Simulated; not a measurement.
# F6VHf, a composed functional: a self-consistent calculation at fixed positions

Program: an electronic-structure code (development build), plane waves with its own PAW datasets. The cell is strained, with displaced atoms. It was generated, and needn't be a real material.

## Input

Lengths are in Å, energies in eV and positions fractional. Keys for the starting density, mixing and convergence are left out.

```yaml
crystal:
  lattice:
    - [-0.007329, 4.108944, 4.096082]
    - [4.083503, -0.007515, 4.096268]
    - [4.054718, 4.080344, 0.02127]
  atoms:
    - { symbol: F, position: [0.264223, 0.253144, 0.735837] }
    - { symbol: F, position: [0.767995, 0.744017, 0.230313] }
    - { symbol: F, position: [0.751978, 0.245725, 0.23544] }
    - { symbol: F, position: [0.250897, 0.756725, 0.741323] }
    - { symbol: F, position: [0.253125, 0.75226, 0.250306] }
    - { symbol: F, position: [0.762735, 0.231855, 0.753273] }
    - { symbol: V, position: [0.498722, 0.504096, 0.500779] }
    - { symbol: Hf, position: [0.009217, 0.995782, 0.001229] }
kpoints:
  mp_grid: { grid: [4, 4, 4], shift: [0.5, 0.0, 0.5] }
magnetization:
  spin_polarized: false
scf:
  occupations: { method: fermi_dirac }
  lower_state_search: "off"
hamiltonian:
  pseudopotentials: { kind: paw }
  xc: { exchange: r2scan, correlation: pbesol }
basis:
  ecutwfc: 500
```

## Result

- Free energy: -23543.0377 eV per cell, -2942.8797 eV per atom (its zero depends on the PAW datasets)
- Energy extrapolated to zero smearing: -23542.8591 eV per cell
- Valence electrons: 81
- k-points at the start of the run: 32
- Spin: not polarised

Electrons near each atom are the smooth valence density's integral over a sphere (radii in Å: F 0.96, V 1.40, Hf 1.40). The spheres may overlap, only waves up to 11 Å⁻¹ are summed, and the values aren't ionic charges.

| Atom | Electrons |
|---|---|
| F 1 | 6.79 |
| F 2 | 6.79 |
| F 3 | 6.80 |
| F 4 | 6.80 |
| F 5 | 6.80 |
| F 6 | 6.79 |
| V 7 | 12.22 |
| Hf 8 | 24.29 |

Long-wave Fourier components of the smooth valence density, as its integral over the cell times exp(-iG·r), in electrons:

| h k l | d, Å | Re | Im |
|---|---|---|---|
| 0 1 0 | 4.732 | 11.7 | 0.85 |
| 1 0 0 | 4.731 | 11.4 | -1.33 |
| 1 1 1 | 4.720 | 10.7 | -0.54 |
| 0 0 1 | 4.687 | 11.4 | -0.05 |
| 1 0 1 | 4.098 | 42.3 | 0.35 |
| 1 1 0 | 4.085 | 42.4 | 0.15 |
| 0 1 1 | 4.073 | 42.2 | 1.18 |
| 1 -1 0 | 2.902 | 14.2 | -1.24 |
| 2 1 1 | 2.901 | 14.1 | 0.37 |
| 1 2 1 | 2.892 | 14.2 | -0.97 |
| 0 1 -1 | 2.886 | 14.2 | -0.06 |
| 1 0 -1 | 2.877 | 14.4 | 1.98 |
| 1 1 2 | 2.876 | 14.1 | -0.88 |
| 2 0 1 | 2.478 | 7.05 | -1.89 |

This state isn't known to be the ground state.
